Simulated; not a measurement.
# Fe4Cr4P4, r2SCAN +U: a self-consistent calculation at fixed positions

Program: an electronic-structure code (development build), plane waves with its own PAW datasets. The cell is a crystal's, with a point defect. It was generated, and needn't be a real material.

## Input

Lengths are in Å, energies in eV and positions fractional. Keys for the starting density, mixing and convergence are left out.

```yaml
crystal:
  lattice:
    - [5.768521, 0.06319, -0.26384]
    - [0.038664, 3.571462, -0.088131]
    - [-0.301156, -0.164409, 6.733875]
  atoms:
    - { symbol: Fe, position: [0.133245, 0.256225, 0.554052] }
    - { symbol: Cr, position: [0.354767, 0.764094, 0.075606] }
    - { symbol: Fe, position: [0.621656, 0.320025, 0.929682] }
    - { symbol: Fe, position: [0.854846, 0.762549, 0.423981] }
    - { symbol: Cr, position: [0.046393, 0.262674, 0.188102] }
    - { symbol: Cr, position: [0.499762, 0.774053, 0.678486] }
    - { symbol: Cr, position: [0.550311, 0.214089, 0.33519] }
    - { symbol: Fe, position: [0.95531, 0.756002, 0.82865] }
    - { symbol: P, position: [0.752573, 0.280834, 0.609918] }
    - { symbol: P, position: [0.726834, 0.782945, 0.126943] }
    - { symbol: P, position: [0.291914, 0.286592, 0.861096] }
    - { symbol: P, position: [0.223354, 0.728136, 0.346774] }
kpoints:
  mp_grid: { grid: [3, 5, 3], shift: [0.5, 0.5, 0.5] }
magnetization:
  spin_polarized: false
scf:
  occupations: { method: fermi_dirac }
  lower_state_search: "off"
hamiltonian:
  pseudopotentials: { kind: paw }
  xc: r2scan
  hubbard:
    projectors: all-electron-ortho-atomic
    sites:
      - { species: Cr, l: d, u_eff: 4.6 }
      - { species: Fe, l: d, u_eff: 5.66 }
basis:
  ecutwfc: 500
```

## Result

- Free energy: -34468.9162 eV per cell, -2872.4097 eV per atom (its zero depends on the PAW datasets)
- Energy extrapolated to zero smearing: -34468.8523 eV per cell
- Valence electrons: 140
- k-points at the start of the run: 23
- Spin: not polarised

Electrons near each atom are the smooth valence density's integral over a sphere (radii in Å: Fe 1.40, Cr 1.40, P 1.39). The spheres may overlap, only waves up to 11 Å⁻¹ are summed, and the values aren't ionic charges.

| Atom | Electrons |
|---|---|
| Fe 1 | 16.44 |
| Cr 2 | 14.59 |
| Fe 3 | 17.00 |
| Fe 4 | 16.85 |
| Cr 5 | 13.80 |
| Cr 6 | 13.69 |
| Cr 7 | 13.95 |
| Fe 8 | 15.60 |
| P 9 | 5.61 |
| P 10 | 5.69 |
| P 11 | 5.83 |
| P 12 | 5.71 |

Eigenvalues of the Hubbard occupation matrices (for one spin):

- Fe 1 3d: 0.29 0.60 0.84 0.90 0.92
- Cr 2 3d: 0.23 0.43 0.64 0.70 0.74
- Fe 3 3d: 0.32 0.74 0.82 0.83 0.89
- Fe 4 3d: 0.36 0.75 0.76 0.83 0.90
- Cr 5 3d: 0.12 0.20 0.71 0.74 0.85
- Cr 6 3d: 0.12 0.17 0.68 0.76 0.88
- Cr 7 3d: 0.17 0.23 0.68 0.74 0.83
- Fe 8 3d: 0.16 0.33 0.95 0.96 0.97

Long-wave Fourier components of the smooth valence density, as its integral over the cell times exp(-iG·r), in electrons:

| h k l | d, Å | Re | Im |
|---|---|---|---|
| 0 0 1 | 6.707 | -2.63 | -0.20 |
| 1 0 0 | 5.750 | 1.22 | 5.35 |
| 1 0 -1 | 4.572 | -8.47 | 0.79 |
| 1 0 1 | 4.184 | -14.4 | -3.32 |
| 0 1 0 | 3.568 | -1.30 | 1.35 |
| 0 0 2 | 3.354 | 4.57 | 7.44 |
| 0 1 -1 | 3.214 | 6.13 | 6.07 |
| 0 1 1 | 3.090 | -17.4 | -0.68 |
| 1 1 0 | 3.057 | -6.41 | 1.62 |
| 1 0 -2 | 3.017 | 24.6 | -2.15 |
| 1 -1 0 | 3.007 | 5.45 | -4.33 |
| 1 1 -1 | 2.880 | 24.6 | -1.04 |
| 2 0 0 | 2.875 | 21.7 | -7.38 |
| 1 0 2 | 2.790 | -26.0 | 0.92 |

This state isn't known to be the ground state.
